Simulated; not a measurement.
# Bi3Ba2, r2SCAN: a self-consistent calculation at fixed positions

Program: an electronic-structure code (development build), plane waves with its own PAW datasets. The cell matches entry 4311686 of the Crystallography Open Database, at 1.005 times its volume per atom.

## Input

Lengths are in Å, energies in eV and positions fractional. Keys for the starting density, mixing and convergence are left out.

```yaml
crystal:
  lattice:
    - [-2.41344, 4.001365, 4.999577]
    - [4.826881, 0.0, 0.0]
    - [2.41344, 4.001365, -4.999577]
  atoms:
    - { symbol: Bi, position: [0.0, 0.0, 0.0] }
    - { symbol: Bi, position: [0.7032, 0.5, 0.7032] }
    - { symbol: Bi, position: [0.2968, 0.5, 0.2968] }
    - { symbol: Ba, position: [0.7245, 0.2245, 0.2755] }
    - { symbol: Ba, position: [0.2755, 0.7755, 0.7245] }
kpoints:
  mp_grid: { grid: [3, 4, 3], shift: [0.5, 0.0, 0.5] }
magnetization:
  spin_polarized: false
scf:
  occupations: { method: fermi_dirac }
  lower_state_search: "off"
hamiltonian:
  pseudopotentials: { kind: paw }
  xc: r2scan
basis:
  ecutwfc: 500
```

## Result

- Free energy: -49166.8234 eV per cell, -9833.3647 eV per atom (its zero depends on the PAW datasets)
- Energy extrapolated to zero smearing: -49166.7947 eV per cell
- Valence electrons: 65
- k-points at the start of the run: 14
- Spin: not polarised

Electrons near each atom are the smooth valence density's integral over a sphere (radii in Å: Bi 1.40, Ba 1.40). The spheres may overlap, only waves up to 11 Å⁻¹ are summed, and the values aren't ionic charges.

| Atom | Electrons |
|---|---|
| Bi 1 | 12.81 |
| Bi 2 | 12.92 |
| Bi 3 | 12.92 |
| Ba 4 | 7.35 |
| Ba 5 | 7.35 |

Long-wave Fourier components of the smooth valence density, as its integral over the cell times exp(-iG·r), in electrons:

| h k l | d, Å | Re | Im |
|---|---|---|---|
| 0 0 1 | 6.248 | 2.96 | 0.00 |
| 1 0 0 | 6.248 | 2.96 | 0.00 |
| 1 0 -1 | 5.000 | 22.8 | 0.00 |
| 0 1 0 | 4.347 | -9.10 | 0.00 |
| 1 -1 -1 | 4.347 | -9.09 | 0.00 |
| 0 1 1 | 4.133 | 5.95 | 0.00 |
| 1 -1 0 | 4.133 | 5.95 | 0.00 |
| 1 0 1 | 4.001 | 3.40 | 0.00 |
| 0 1 -1 | 3.186 | 20.4 | 0.00 |
| 1 1 0 | 3.186 | 20.4 | 0.00 |
| 1 -1 -2 | 3.186 | 20.4 | 0.00 |
| 2 -1 -1 | 3.186 | 20.4 | 0.00 |
| 0 0 2 | 3.124 | -12.5 | 0.00 |
| 2 0 0 | 3.124 | -12.5 | 0.00 |

This state isn't known to be the ground state.
